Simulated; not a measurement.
# Er4In2Ge4, PBE: a self-consistent calculation at fixed positions

Program: an electronic-structure code (development build), plane waves with its own PAW datasets. The cell is a known structure type with other elements put in, at an estimated volume. It was generated, and needn't be a real material.

## Input

Lengths are in Å, energies in eV and positions fractional. Keys for the starting density, mixing and convergence are left out.

```yaml
crystal:
  lattice:
    - [7.289369, 0.0, 0.0]
    - [0.0, 7.289369, 0.0]
    - [0.0, 0.0, 4.165553]
  atoms:
    - { symbol: Er, position: [0.17813, 0.67813, 0.5] }
    - { symbol: Er, position: [0.32187, 0.17813, 0.5] }
    - { symbol: Er, position: [0.82187, 0.32187, 0.5] }
    - { symbol: Er, position: [0.67813, 0.82187, 0.5] }
    - { symbol: In, position: [0.0, 0.0, 0.0] }
    - { symbol: In, position: [0.5, 0.5, 0.0] }
    - { symbol: Ge, position: [0.37847, 0.87847, 0.0] }
    - { symbol: Ge, position: [0.12153, 0.37847, 0.0] }
    - { symbol: Ge, position: [0.62153, 0.12153, 0.0] }
    - { symbol: Ge, position: [0.87847, 0.62153, 0.0] }
kpoints:
  mp_grid: { grid: [3, 3, 4], shift: [0.0, 0.0, 0.0] }
magnetization:
  spin_polarized: false
scf:
  occupations: { method: fermi_dirac }
  lower_state_search: "off"
hamiltonian:
  pseudopotentials: { kind: paw }
  xc: pbe
basis:
  ecutwfc: 420
```

## Result

- Free energy: -76726.4852 eV per cell, -7672.6485 eV per atom (its zero depends on the PAW datasets)
- Energy extrapolated to zero smearing: -76725.4013 eV per cell
- Valence electrons: 170
- k-points at the start of the run: 9
- Spin: not polarised

Electrons near each atom are the smooth valence density's integral over a sphere (radii in Å: Er 1.40, In 1.40, Ge 1.40). The spheres may overlap, only waves up to 11 Å⁻¹ are summed, and the values aren't ionic charges.

| Atom | Electrons |
|---|---|
| Er 1 | 20.04 |
| Er 2 | 20.04 |
| Er 3 | 20.04 |
| Er 4 | 20.04 |
| In 5 | 11.43 |
| In 6 | 11.43 |
| Ge 7 | 13.11 |
| Ge 8 | 13.11 |
| Ge 9 | 13.11 |
| Ge 10 | 13.11 |

Long-wave Fourier components of the smooth valence density, as its integral over the cell times exp(-iG·r), in electrons:

| h k l | d, Å | Re | Im |
|---|---|---|---|
| 1 1 0 | 5.154 | -18.5 | 0.00 |
| 1 -1 0 | 5.154 | -18.5 | 0.00 |
| 0 0 1 | 4.166 | -4.88 | 0.00 |
| 0 2 0 | 3.645 | -20.8 | 0.00 |
| 2 0 0 | 3.645 | -20.8 | 0.00 |
| 1 2 0 | 3.260 | -15.0 | 0.00 |
| 1 -2 0 | 3.260 | 15.0 | 0.00 |
| 2 1 0 | 3.260 | 15.0 | 0.00 |
| 2 -1 0 | 3.260 | -15.0 | 0.00 |
| 1 1 1 | 3.240 | 6.64 | 0.00 |
| 1 1 -1 | 3.240 | 6.64 | 0.00 |
| 1 -1 1 | 3.240 | 6.64 | 0.00 |
| 1 -1 -1 | 3.240 | 6.64 | 0.00 |
| 0 2 1 | 2.743 | 49.3 | 0.00 |

This state isn't known to be the ground state.
